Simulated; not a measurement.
# O9As3KNi, r2SCAN: a self-consistent calculation at fixed positions

Program: an electronic-structure code (development build), plane waves with its own PAW datasets. The cell is a known structure type with other elements put in, then strained and with its atoms displaced. It was generated, and needn't be a real material.

## Input

Lengths are in Å, energies in eV and positions fractional. Keys for the starting density, mixing and convergence are left out.

```yaml
crystal:
  lattice:
    - [5.197293, 3.03913, 2.344291]
    - [-5.163099, 2.94787, 2.38444]
    - [-0.061936, -5.993474, 2.37248]
  atoms:
    - { symbol: O, position: [0.642958, 0.907253, 0.949937] }
    - { symbol: O, position: [0.944922, 0.649715, 0.903962] }
    - { symbol: O, position: [0.907964, 0.944663, 0.635726] }
    - { symbol: As, position: [0.472973, 0.021545, 0.903785] }
    - { symbol: As, position: [0.893652, 0.473955, 0.024929] }
    - { symbol: As, position: [0.029811, 0.896651, 0.477857] }
    - { symbol: O, position: [0.268255, 0.870091, 0.613709] }
    - { symbol: O, position: [0.616842, 0.273992, 0.86845] }
    - { symbol: O, position: [0.866847, 0.624115, 0.289508] }
    - { symbol: K, position: [0.491929, 0.491909, 0.492741] }
    - { symbol: O, position: [0.360187, 0.090774, 0.064864] }
    - { symbol: O, position: [0.080786, 0.368756, 0.103243] }
    - { symbol: O, position: [0.102894, 0.068593, 0.362688] }
    - { symbol: Ni, position: [0.998458, 0.99994, 0.999393] }
kpoints:
  mp_grid: { grid: [3, 3, 3], shift: [0.5, 0.0, 0.5] }
magnetization:
  spin_polarized: false
scf:
  occupations: { method: fermi_dirac, width: 0.0507 }
  lower_state_search: "off"
hamiltonian:
  pseudopotentials: { kind: paw }
  xc: r2scan
basis:
  ecutwfc: 500
```

## Result

- Free energy: -27089.1865 eV per cell, -1934.9419 eV per atom (its zero depends on the PAW datasets)
- Energy extrapolated to zero smearing: -27089.1327 eV per cell
- Valence electrons: 126
- k-points at the start of the run: 14
- Spin: not polarised

Electrons near each atom are the smooth valence density's integral over a sphere (radii in Å: O 0.95, As 1.40, K 1.40, Ni 1.38). The spheres may overlap, only waves up to 11 Å⁻¹ are summed, and the values aren't ionic charges.

| Atom | Electrons |
|---|---|
| O 1 | 6.07 |
| O 2 | 5.95 |
| O 3 | 6.09 |
| As 4 | 18.55 |
| As 5 | 17.81 |
| As 6 | 19.21 |
| O 7 | 6.11 |
| O 8 | 6.05 |
| O 9 | 6.04 |
| K 10 | 7.81 |
| O 11 | 6.08 |
| O 12 | 5.92 |
| O 13 | 6.00 |
| Ni 14 | 17.43 |

Long-wave Fourier components of the smooth valence density, as its integral over the cell times exp(-iG·r), in electrons:

| h k l | d, Å | Re | Im |
|---|---|---|---|
| 0 0 1 | 5.576 | 29.8 | 4.79 |
| 0 1 0 | 5.568 | 30.9 | 6.05 |
| 1 0 0 | 5.564 | 30.2 | 4.40 |
| 1 0 -1 | 5.226 | 6.65 | 30.4 |
| 1 -1 0 | 5.179 | 8.30 | -32.0 |
| 0 1 -1 | 5.147 | 8.59 | -30.9 |
| 1 -1 -1 | 3.828 | -26.1 | 11.7 |
| 1 1 -1 | 3.794 | -25.4 | -11.8 |
| 1 -1 1 | 3.763 | -24.7 | -9.67 |
| 0 1 1 | 3.314 | 1.15 | -3.03 |
| 1 1 0 | 3.300 | 0.82 | -2.74 |
| 1 0 1 | 3.292 | -0.84 | -1.87 |
| 1 0 -2 | 3.082 | 24.7 | 10.1 |
| 2 0 -1 | 3.076 | 15.3 | 7.48 |

This state isn't known to be the ground state.
